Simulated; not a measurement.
# Nd2Pd2P2, RPBE: a self-consistent calculation at fixed positions

Program: an electronic-structure code (development build), plane waves with its own PAW datasets. The cell matches entry 8103183 of the Crystallography Open Database, at 1.016 times its volume per atom.

## Input

Lengths are in Å, energies in eV and positions fractional. Keys for the starting density, mixing and convergence are left out.

```yaml
crystal:
  lattice:
    - [4.22836863, 0.0, 0.0]
    - [-2.11418431, 3.66187179, 0.0]
    - [0.0, 0.0, 7.69370069]
  atoms:
    - { symbol: Nd, position: [0.0, 0.0, 0.5], spin: 3.0 }
    - { symbol: Nd, position: [0.0, 0.0, 0.0], spin: 3.0 }
    - { symbol: Pd, position: [0.6667, 0.3333, 0.75], spin: 1.0 }
    - { symbol: Pd, position: [0.3334, 0.6667, 0.25], spin: 1.0 }
    - { symbol: P, position: [0.3333, 0.6667, 0.75], spin: 0.0 }
    - { symbol: P, position: [0.6666, 0.3333, 0.25], spin: 0.0 }
kpoints:
  mp_grid: { grid: [5, 5, 3], shift: [0.0, 0.0, 0.0] }
magnetization:
  spin_polarized: true
scf:
  occupations: { method: cold, width: 0.0179 }
hamiltonian:
  pseudopotentials: { kind: paw }
  xc: rpbe
basis:
  ecutwfc: 420
```

## Result

- Free energy: -30168.6171 eV per cell, -5028.1028 eV per atom (its zero depends on the PAW datasets)
- Energy extrapolated to zero smearing: -30168.6168 eV per cell
- Valence electrons: 74
- k-points at the start of the run: 38 (the crystal's symmetry wasn't imposed)
- Spin: collinear
- Total spin moment of the cell: about 6.2 μB

Electrons near each atom are the smooth valence density's integral over a sphere (radii in Å: Nd 1.40, Pd 1.40, P 1.39). The spheres may overlap, only waves up to 11 Å⁻¹ are summed, and the values aren't ionic charges. The spin moments are the program's own, from other spheres that don't overlap.

| Atom | Electrons | Spin moment, μB |
|---|---|---|
| Nd 1 | 11.55 | 3.14 |
| Nd 2 | 11.55 | 3.14 |
| Pd 3 | 17.53 | -0.07 |
| Pd 4 | 17.53 | -0.07 |
| P 5 | 4.76 | -0.06 |
| P 6 | 4.76 | -0.06 |

Long-wave Fourier components of the smooth valence density, as its integral over the cell times exp(-iG·r), in electrons:

| h k l | d, Å | Re | Im |
|---|---|---|---|
| 0 0 2 | 3.847 | -15.8 | 0.00 |
| 1 0 0 | 3.662 | 0.34 | 0.00 |
| 1 -1 0 | 3.662 | 0.34 | 0.00 |
| 0 1 0 | 3.662 | 0.35 | 0.00 |
| 1 0 1 | 3.307 | -17.9 | 0.01 |
| 1 0 -1 | 3.307 | 17.9 | -0.01 |
| 1 -1 1 | 3.307 | 17.9 | -0.01 |
| 1 -1 -1 | 3.307 | -17.9 | 0.01 |
| 0 1 1 | 3.307 | 17.9 | 0.00 |
| 0 1 -1 | 3.307 | -17.9 | 0.00 |
| 1 0 2 | 2.652 | 22.8 | 0.00 |
| 1 0 -2 | 2.652 | 22.8 | 0.00 |
| 1 -1 2 | 2.652 | 22.8 | 0.00 |
| 1 -1 -2 | 2.652 | 22.8 | 0.00 |

This state isn't known to be the ground state. An open f shell has many self-consistent states, and a run often ends in a higher one.
